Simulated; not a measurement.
# Sm2Cu10, a composed functional +U: a self-consistent calculation at fixed positions

Program: an electronic-structure code (development build), plane waves with its own PAW datasets. The cell is strained, with displaced atoms. It was generated, and needn't be a real material.

## Input

Lengths are in Å, energies in eV and positions fractional. Keys for the starting density, mixing and convergence are left out.

```yaml
crystal:
  lattice:
    - [2.56116, 4.405806, -0.031782]
    - [-2.434123, 4.302814, 4.078223]
    - [2.443783, -4.367685, 4.153744]
  atoms:
    - { symbol: Sm, position: [0.994388, 0.006642, 0.999107] }
    - { symbol: Sm, position: [0.003473, 0.501452, 0.505701] }
    - { symbol: Cu, position: [0.254192, 0.732149, 0.301583] }
    - { symbol: Cu, position: [0.378667, 0.140929, 0.856363] }
    - { symbol: Cu, position: [0.676252, 0.775882, 0.187767] }
    - { symbol: Cu, position: [0.670501, 0.295438, 0.616288] }
    - { symbol: Cu, position: [0.499385, 0.506498, 0.03627] }
    - { symbol: Cu, position: [0.532368, 0.99127, 0.506735] }
    - { symbol: Cu, position: [0.49666, 0.337124, 0.281452] }
    - { symbol: Cu, position: [0.514185, 0.755622, 0.71764] }
    - { symbol: Cu, position: [0.00633, 0.524478, 0.027034] }
    - { symbol: Cu, position: [0.015455, 0.965835, 0.505647] }
kpoints:
  mp_grid: { grid: [4, 3, 3], shift: [0.5, 0.0, 0.0] }
magnetization:
  spin_polarized: false
scf:
  occupations: { method: fermi_dirac }
hamiltonian:
  pseudopotentials: { kind: paw }
  xc: { exchange: r2scan, correlation: pbe }
  hubbard:
    projectors: all-electron-ortho-atomic
    sites:
      - { species: Cu, l: d, u_eff: 3.21 }
      - { species: Sm, l: f, u_eff: 7.11 }
basis:
  ecutwfc: 500
```

## Result

- Free energy: -82803.1830 eV per cell, -6900.2652 eV per atom (its zero depends on the PAW datasets)
- Energy extrapolated to zero smearing: -82803.1123 eV per cell
- Valence electrons: 222
- k-points at the start of the run: 18
- Spin: not polarised

Electrons near each atom are the smooth valence density's integral over a sphere (radii in Å: Sm 1.40, Cu 1.40). The spheres may overlap, only waves up to 11 Å⁻¹ are summed, and the values aren't ionic charges.

| Atom | Electrons |
|---|---|
| Sm 1 | 13.97 |
| Sm 2 | 13.96 |
| Cu 3 | 19.25 |
| Cu 4 | 18.60 |
| Cu 5 | 19.00 |
| Cu 6 | 19.08 |
| Cu 7 | 19.09 |
| Cu 8 | 18.92 |
| Cu 9 | 19.21 |
| Cu 10 | 18.73 |
| Cu 11 | 18.83 |
| Cu 12 | 18.97 |

Eigenvalues of the Hubbard occupation matrices (for one spin):

- Sm 1 4f: 0.00 0.00 0.00 0.00 0.99 0.99 0.99
- Sm 2 4f: 0.00 0.00 0.00 0.00 0.99 0.99 0.99
- Cu 3 3d: 0.97 0.98 0.98 0.98 0.99
- Cu 4 3d: 0.98 0.98 0.98 0.98 0.98
- Cu 5 3d: 0.98 0.98 0.98 0.98 0.99
- Cu 6 3d: 0.98 0.98 0.98 0.98 0.99
- Cu 7 3d: 0.98 0.98 0.98 0.99 0.99
- Cu 8 3d: 0.98 0.98 0.98 0.99 0.99
- Cu 9 3d: 0.98 0.98 0.98 0.99 0.99
- Cu 10 3d: 0.98 0.98 0.98 0.99 0.99
- Cu 11 3d: 0.98 0.98 0.98 0.99 0.99
- Cu 12 3d: 0.98 0.98 0.98 0.99 0.99

Long-wave Fourier components of the smooth valence density, as its integral over the cell times exp(-iG·r), in electrons:

| h k l | d, Å | Re | Im |
|---|---|---|---|
| 0 0 1 | 5.968 | -8.82 | -12.5 |
| 0 1 0 | 5.908 | -1.70 | 14.7 |
| 1 0 0 | 4.392 | -37.6 | 3.73 |
| 1 1 -1 | 4.369 | -35.0 | 9.34 |
| 1 0 -1 | 4.357 | 7.04 | -2.99 |
| 1 1 0 | 4.309 | 7.07 | 7.24 |
| 0 1 -1 | 4.287 | -50.6 | -18.4 |
| 0 1 1 | 4.116 | -7.22 | 23.1 |
| 1 1 -2 | 3.056 | 9.97 | 16.9 |
| 1 -1 0 | 3.056 | -3.38 | -13.2 |
| 1 0 1 | 3.055 | -2.14 | -13.6 |
| 1 2 -1 | 3.023 | 4.36 | -1.11 |
| 1 0 -2 | 3.020 | 11.0 | 3.88 |
| 1 -1 -1 | 3.012 | 32.1 | 12.5 |

This state isn't known to be the ground state.
